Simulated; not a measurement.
# In2Te4K2, a composed functional: a self-consistent calculation at fixed positions

Program: an electronic-structure code (development build), plane waves with its own PAW datasets. The cell is strained, with displaced atoms. It was generated, and needn't be a real material.

## Input

Lengths are in Å, energies in eV and positions fractional. Keys for the starting density, mixing and convergence are left out.

```yaml
crystal:
  lattice:
    - [-4.173586, 4.203988, 3.675133]
    - [4.171305, -4.167506, 3.630444]
    - [4.178552, 4.172473, -3.633073]
  atoms:
    - { symbol: In, position: [0.763591, 0.30581, 0.540236] }
    - { symbol: In, position: [0.240421, 0.730608, 0.499101] }
    - { symbol: Te, position: [0.64672, 0.158802, 0.878632] }
    - { symbol: Te, position: [0.164643, 0.315985, 0.46512] }
    - { symbol: Te, position: [0.340251, 0.843498, 0.165806] }
    - { symbol: Te, position: [0.784589, 0.628412, 0.498354] }
    - { symbol: K, position: [0.251938, 0.280331, 0.029728] }
    - { symbol: K, position: [0.717835, 0.749307, 0.971925] }
kpoints:
  mp_grid: { grid: [2, 2, 2], shift: [0, 0, 0] }
magnetization:
  spin_polarized: false
scf:
  occupations: { method: fermi_dirac, width: 0.012 }
hamiltonian:
  pseudopotentials: { kind: paw }
  xc:
    exchange: hjs_pbesol
    correlation: pbesol
    exx: { coeff: 0.152, omega: 0.282 }
basis:
  ecutwfc: 420
```

## Result

The hybrid ran on the mesh above. Its free energy and density were then corrected to a 3×4×3 mesh, by adding the change that a PBEsol run showed between the two meshes.

- Free energy: -41792.0583 eV per cell, -5224.0073 eV per atom (its zero depends on the PAW datasets)
- Valence electrons: 108
- k-points at the start of the run: 8
- Spin: not polarised

Electrons near each atom are the smooth valence density's integral over a sphere (radii in Å: In 1.40, Te 1.40, K 1.40). The spheres may overlap, only waves up to 11 Å⁻¹ are summed, and the values aren't ionic charges.

| Atom | Electrons |
|---|---|
| In 1 | 11.69 |
| In 2 | 11.51 |
| Te 3 | 14.13 |
| Te 4 | 14.21 |
| Te 5 | 14.15 |
| Te 6 | 14.41 |
| K 7 | 7.86 |
| K 8 | 7.86 |

Long-wave Fourier components of the smooth valence density, as the integral over the cell of the density times exp(-iG·r), in electrons:

| h k l | d, Å | Re | Im |
|---|---|---|---|
| 0 0 1 | 5.917 | -17.2 | -2.91 |
| 1 -1 0 | 5.910 | -18.8 | -0.95 |
| 1 0 0 | 5.533 | -5.62 | 0.75 |
| 1 0 -1 | 5.500 | 2.74 | 1.33 |
| 0 1 0 | 5.496 | -6.32 | -2.01 |
| 0 1 -1 | 5.478 | 12.2 | -0.17 |
| 1 -1 1 | 4.188 | 5.71 | 2.07 |
| 1 -1 -1 | 4.175 | -0.40 | 5.55 |
| 1 1 -1 | 3.653 | 12.4 | 8.21 |
| 1 0 1 | 3.345 | -36.0 | -0.42 |
| 2 -1 0 | 3.343 | 32.2 | 3.76 |
| 0 1 1 | 3.333 | 32.1 | -1.35 |
| 2 -1 -1 | 3.332 | -27.5 | -2.35 |
| 1 0 -2 | 3.323 | 21.4 | 5.37 |

This state isn't known to be the ground state.
